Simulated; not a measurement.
# TlLu3B, r2SCAN with spin-orbit coupling: a self-consistent calculation at fixed positions

Program: an electronic-structure code (development build), plane waves with its own PAW datasets. The cell is a known structure type with other elements put in, then strained and with its atoms displaced. It was generated, and needn't be a real material.

## Input

Lengths are in Å, energies in eV and positions fractional. Keys for the starting density, mixing and convergence are left out.

```yaml
crystal:
  lattice:
    - [4.745764, 0.001597, 0.001388]
    - [0.001597, 4.746539, -0.000765]
    - [0.001388, -0.000765, 4.747944]
  atoms:
    - { symbol: Tl, position: [0.992529, 0.990266, 0.979452] }
    - { symbol: Lu, position: [0.961319, 0.496235, 0.483048] }
    - { symbol: Lu, position: [0.550357, 0.97, 0.512181] }
    - { symbol: Lu, position: [0.517228, 0.500376, 0.012055] }
    - { symbol: B, position: [0.497908, 0.501121, 0.510765] }
kpoints:
  mp_grid: { grid: [4, 4, 4], shift: [0.5, 0.5, 0.5] }
magnetization:
  noncollinear: true
  spin_orbit: true
scf:
  occupations: { method: fermi_dirac }
hamiltonian:
  pseudopotentials: { kind: paw_fr }
  xc: r2scan
basis:
  ecutwfc: 500
```

## Result

- Free energy: -55740.0216 eV per cell, -11148.0043 eV per atom (its zero depends on the PAW datasets)
- Energy extrapolated to zero smearing: -55739.9698 eV per cell
- Valence electrons: 91
- k-points at the start of the run: 32
- Spin: spinor wavefunctions, with every site's spin moment under 0.01 μB

Electrons near each atom are the smooth valence density's integral over a sphere (radii in Å: Tl 1.40, Lu 1.40, B 1.15). The spheres may overlap, only waves up to 11 Å⁻¹ are summed, and the values aren't ionic charges.

| Atom | Electrons |
|---|---|
| Tl 1 | 11.48 |
| Lu 2 | 23.09 |
| Lu 3 | 23.07 |
| Lu 4 | 23.02 |
| B 5 | 3.12 |

Long-wave Fourier components of the smooth valence density, as its integral over the cell times exp(-iG·r), in electrons:

| h k l | d, Å | Re | Im |
|---|---|---|---|
| 0 0 1 | 4.748 | -13.4 | -0.77 |
| 0 1 0 | 4.747 | -13.8 | 4.15 |
| 1 0 0 | 4.746 | -12.9 | 14.4 |
| 1 0 1 | 3.357 | -8.69 | -8.66 |
| 0 1 -1 | 3.357 | -7.98 | -8.08 |
| 1 1 0 | 3.357 | -7.95 | -3.73 |
| 0 1 1 | 3.356 | -8.71 | 3.06 |
| 1 0 -1 | 3.356 | -8.95 | -6.78 |
| 1 -1 0 | 3.355 | -5.96 | 2.81 |
| 1 1 1 | 2.741 | 51.7 | 1.19 |
| 1 1 -1 | 2.741 | 53.4 | 1.01 |
| 1 -1 1 | 2.741 | 49.8 | -5.88 |
| 1 -1 -1 | 2.739 | 52.0 | -6.39 |
| 0 0 2 | 2.374 | 49.0 | -0.15 |

This state isn't known to be the ground state.
